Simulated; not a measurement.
# BeSe, PBE: a self-consistent calculation at fixed positions

Program: an electronic-structure code (development build), plane waves with its own PAW datasets. The cell matches entry 9008837 of the Crystallography Open Database, at 1.001 times its volume per atom.

## Input

Lengths are in Å, energies in eV and positions fractional. Keys for the starting density, mixing and convergence are left out.

```yaml
crystal:
  lattice:
    - [0.0, 2.535752, 2.535752]
    - [2.535752, 0.0, 2.535752]
    - [2.535752, 2.535752, 0.0]
  atoms:
    - { symbol: Be, position: [0.0, 0.0, 0.0] }
    - { symbol: Se, position: [0.25, 0.25, 0.25] }
kpoints:
  mp_grid: { grid: [6, 6, 6], shift: [0.0, 0.0, 0.0] }
magnetization:
  spin_polarized: false
scf:
  occupations: { method: fermi_dirac }
  lower_state_search: "off"
hamiltonian:
  pseudopotentials: { kind: paw }
  xc: pbe
basis:
  ecutwfc: 420
```

## Result

- Free energy: -5563.4001 eV per cell, -2781.7001 eV per atom (its zero depends on the PAW datasets)
- Energy extrapolated to zero smearing: -5563.4001 eV per cell
- Valence electrons: 18
- k-points at the start of the run: 16
- Spin: not polarised

Electrons near each atom are the smooth valence density's integral over a sphere (radii in Å: Be 1.31, Se 1.40). The spheres may overlap, only waves up to 11 Å⁻¹ are summed, and the values aren't ionic charges.

| Atom | Electrons |
|---|---|
| Be 1 | 2.28 |
| Se 2 | 15.31 |

Long-wave Fourier components of the smooth valence density, as its integral over the cell times exp(-iG·r), in electrons:

| h k l | d, Å | Re | Im |
|---|---|---|---|
| 0 1 0 | 2.928 | 0.54 | -10.8 |
| 1 0 0 | 2.928 | 0.54 | -10.8 |
| 1 1 1 | 2.928 | 0.54 | 10.8 |
| 0 0 1 | 2.928 | 0.54 | -10.8 |
| 0 1 1 | 2.536 | -9.35 | 0.00 |
| 1 0 1 | 2.536 | -9.35 | 0.00 |
| 1 1 0 | 2.536 | -9.35 | 0.00 |
| 1 2 1 | 1.793 | 6.90 | 0.00 |
| 1 -1 0 | 1.793 | 6.90 | 0.00 |
| 2 1 1 | 1.793 | 6.90 | 0.00 |
| 0 1 -1 | 1.793 | 6.90 | 0.00 |
| 1 0 -1 | 1.793 | 6.90 | 0.00 |
| 1 1 2 | 1.793 | 6.90 | 0.00 |
| 0 2 1 | 1.529 | -0.11 | 5.69 |

This state isn't known to be the ground state.
